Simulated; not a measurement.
# CaH2Cl4, a composed functional: a self-consistent calculation at fixed positions

Program: an electronic-structure code (development build), plane waves with its own PAW datasets. The system is an isolated atom, molecule or cluster in a periodic box.

## Input

Lengths are in Å, energies in eV and positions fractional. Keys for the starting density, mixing and convergence are left out.

```yaml
crystal:
  lattice:
    - [15.89579, 0.0, 0.0]
    - [0.0, 14.805818, 0.0]
    - [0.0, 0.0, 15.499729]
  atoms:
    - { symbol: Ca, position: [0.513918597, 0.503489833, 0.525959294] }
    - { symbol: H, position: [0.590985556, 0.590404332, 0.585918702] }
    - { symbol: H, position: [0.503766048, 0.418878246, 0.628884341] }
    - { symbol: Cl, position: [0.40369447, 0.3885089, 0.444679361] }
    - { symbol: Cl, position: [0.506601574, 0.6114911, 0.371115659] }
    - { symbol: Cl, position: [0.638131094, 0.417211588, 0.460374554] }
    - { symbol: Cl, position: [0.361868906, 0.59704586, 0.583628062] }
kpoints:
  mp_grid: { grid: [1, 1, 1], shift: [0.0, 0.0, 0.0] }
magnetization:
  spin_polarized: false
scf:
  occupations: { method: cold, width: 0.0345 }
  lower_state_search: "off"
hamiltonian:
  pseudopotentials: { kind: paw }
  xc: { exchange: r2scan, correlation: pbe }
basis:
  ecutwfc: 500
```

## Result

- Free energy: -6184.5718 eV per cell, -883.5103 eV per atom (its zero depends on the PAW datasets)
- Energy extrapolated to zero smearing: -6184.5661 eV per cell
- Valence electrons: 40
- k-points at the start of the run: 1
- Spin: not polarised

Electrons near each atom are the smooth valence density's integral over a sphere (radii in Å: Ca 1.40, H 0.66, Cl 1.28). The spheres may overlap, only waves up to 11 Å⁻¹ are summed, and the values aren't ionic charges.

| Atom | Electrons |
|---|---|
| Ca 1 | 8.48 |
| H 2 | 0.49 |
| H 3 | 0.48 |
| Cl 4 | 6.00 |
| Cl 5 | 5.98 |
| Cl 6 | 6.06 |
| Cl 7 | 5.99 |

Long-wave Fourier components of the smooth valence density, as its integral over the cell times exp(-iG·r), in electrons:

| h k l | d, Å | Re | Im |
|---|---|---|---|
| 1 0 0 | 15.896 | -32.6 | -2.29 |
| 0 0 1 | 15.500 | -34.7 | -2.91 |
| 0 1 0 | 14.806 | -33.1 | 0.77 |
| 1 0 1 | 11.097 | 30.5 | 4.73 |
| 1 0 -1 | 11.097 | 25.8 | -1.48 |
| 1 1 0 | 10.834 | 29.8 | -0.04 |
| 1 -1 0 | 10.834 | 24.6 | 2.47 |
| 0 1 1 | 10.706 | 27.9 | 2.37 |
| 0 1 -1 | 10.706 | 30.0 | -1.00 |
| 1 1 1 | 8.880 | -28.1 | -1.01 |
| 1 1 -1 | 8.880 | -23.8 | -0.57 |
| 1 -1 1 | 8.880 | -23.1 | -4.15 |
| 1 -1 -1 | 8.880 | -19.6 | 2.83 |
| 2 0 0 | 7.948 | 16.3 | 3.08 |

This state isn't known to be the ground state.
